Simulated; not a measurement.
# MoCl6K2, a composed functional: a self-consistent calculation at fixed positions

Program: an electronic-structure code (development build), plane waves with its own PAW datasets. The cell matches entry 1535942 of the Crystallography Open Database, at 1.002 times its volume per atom.

## Input

Lengths are in Å, energies in eV and positions fractional. Keys for the starting density, mixing and convergence are left out.

```yaml
crystal:
  lattice:
    - [0.0, 4.928356, 4.928356]
    - [4.928356, 0.0, 4.928356]
    - [4.928356, 4.928356, 0.0]
  atoms:
    - { symbol: Mo, position: [0.0, 0.0, 0.0] }
    - { symbol: Cl, position: [0.765, 0.235, 0.235] }
    - { symbol: Cl, position: [0.235, 0.765, 0.235] }
    - { symbol: Cl, position: [0.235, 0.765, 0.765] }
    - { symbol: Cl, position: [0.765, 0.235, 0.765] }
    - { symbol: Cl, position: [0.235, 0.235, 0.765] }
    - { symbol: Cl, position: [0.765, 0.765, 0.235] }
    - { symbol: K, position: [0.25, 0.25, 0.25] }
    - { symbol: K, position: [0.75, 0.75, 0.75] }
kpoints:
  mp_grid: { grid: [2, 2, 2], shift: [0, 0, 0] }
magnetization:
  spin_polarized: false
scf:
  occupations: { method: fermi_dirac, width: 0.0111 }
hamiltonian:
  pseudopotentials: { kind: paw }
  xc: { exchange: pbesol, correlation: pbesol, exx: { coeff: 0.424 } }
basis:
  ecutwfc: 420
```

## Result

The hybrid ran on the mesh above. Its free energy and density were then corrected to a 3×3×3 mesh, by adding the change that a PBEsol run showed between the two meshes.

- Free energy: -14425.1674 eV per cell, -1602.7964 eV per atom (its zero depends on the PAW datasets)
- Valence electrons: 74
- k-points at the start of the run: 3
- Spin: not polarised

Electrons near each atom are the smooth valence density's integral over a sphere (radii in Å: Mo 1.40, Cl 1.28, K 1.40). The spheres may overlap, only waves up to 11 Å⁻¹ are summed, and the values aren't ionic charges.

| Atom | Electrons |
|---|---|
| Mo 1 | 12.79 |
| Cl 2 | 6.29 |
| Cl 3 | 6.29 |
| Cl 4 | 6.29 |
| Cl 5 | 6.29 |
| Cl 6 | 6.29 |
| Cl 7 | 6.29 |
| K 8 | 7.78 |
| K 9 | 7.78 |

Long-wave Fourier components of the smooth valence density, as its integral over the cell times exp(-iG·r), in electrons:

| h k l | d, Å | Re | Im |
|---|---|---|---|
| 0 0 1 | 5.691 | 14.7 | 0.00 |
| 0 1 0 | 5.691 | 14.7 | 0.00 |
| 1 0 0 | 5.691 | 14.7 | 0.00 |
| 1 1 1 | 5.691 | 14.7 | 0.00 |
| 0 1 1 | 4.928 | 8.13 | 0.00 |
| 1 0 1 | 4.928 | 8.13 | 0.00 |
| 1 1 0 | 4.928 | 8.13 | 0.00 |
| 0 1 -1 | 3.485 | 11.8 | 0.00 |
| 1 0 -1 | 3.485 | 11.8 | 0.00 |
| 1 1 2 | 3.485 | 11.8 | 0.00 |
| 1 2 1 | 3.485 | 11.8 | 0.00 |
| 1 -1 0 | 3.485 | 11.8 | 0.00 |
| 2 1 1 | 3.485 | 11.8 | 0.00 |
| 0 1 2 | 2.972 | 6.80 | 0.00 |

This state isn't known to be the ground state.
